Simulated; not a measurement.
# Zr2H2Br2, Hartree-Fock: a self-consistent calculation at fixed positions

Program: an electronic-structure code (development build), plane waves with its own PAW datasets. The cell is a known structure type with other elements put in, at an estimated volume. It was generated, and needn't be a real material.

## Input

Lengths are in Å, energies in eV and positions fractional. Keys for the starting density, mixing and convergence are left out.

```yaml
crystal:
  lattice:
    - [3.626387, 0.0, 0.0]
    - [0.0, 3.626387, 0.0]
    - [0.0, 0.0, 7.436066]
  atoms:
    - { symbol: Zr, position: [0.0, 0.5, 0.14] }
    - { symbol: Zr, position: [0.5, 0.0, 0.86] }
    - { symbol: H, position: [0.0, 0.0, 0.0] }
    - { symbol: H, position: [0.5, 0.5, 0.0] }
    - { symbol: Br, position: [0.0, 0.5, 0.67] }
    - { symbol: Br, position: [0.5, 0.0, 0.33] }
kpoints:
  mp_grid: { grid: [3, 3, 2], shift: [0, 0, 0] }
magnetization:
  spin_polarized: false
scf:
  occupations: { method: gaussian, width: 0.0388 }
hamiltonian:
  pseudopotentials: { kind: paw }
  xc: hf
basis:
  ecutwfc: 420
```

## Result

The hybrid ran on the mesh above. Its free energy and density were then corrected to a 5×5×3 mesh, by adding the change that a PBE run showed between the two meshes.

- Free energy: -13794.2106 eV per cell, -2299.0351 eV per atom (its zero depends on the PAW datasets)
- Valence electrons: 40
- k-points at the start of the run: 6
- Spin: not polarised

Electrons near each atom are the smooth valence density's integral over a sphere (radii in Å: Zr 1.40, H 0.66, Br 1.40). The spheres may overlap, only waves up to 11 Å⁻¹ are summed, and the values aren't ionic charges.

| Atom | Electrons |
|---|---|
| Zr 1 | 9.97 |
| Zr 2 | 9.97 |
| H 3 | 0.79 |
| H 4 | 0.79 |
| Br 5 | 6.27 |
| Br 6 | 6.27 |

Long-wave Fourier components of the smooth valence density, as the integral over the cell of the density times exp(-iG·r), in electrons:

| h k l | d, Å | Re | Im |
|---|---|---|---|
| 0 0 1 | 7.436 | 9.24 | 0.00 |
| 0 0 2 | 3.718 | -5.09 | 0.00 |
| 0 1 1 | 3.259 | 0.00 | 4.09 |
| 0 1 -1 | 3.259 | 0.00 | -4.09 |
| 1 0 1 | 3.259 | 0.00 | -4.09 |
| 1 0 -1 | 3.259 | 0.00 | 4.09 |
| 0 1 2 | 2.596 | 0.00 | 12.9 |
| 0 1 -2 | 2.596 | 0.00 | -12.9 |
| 1 0 2 | 2.596 | 0.00 | -12.9 |
| 1 0 -2 | 2.596 | 0.00 | 12.9 |
| 1 1 0 | 2.564 | -12.8 | 0.00 |
| 1 -1 0 | 2.564 | -12.8 | 0.00 |
| 0 0 3 | 2.479 | -2.74 | 0.00 |
| 1 1 1 | 2.424 | -2.86 | 0.00 |

This state isn't known to be the ground state.
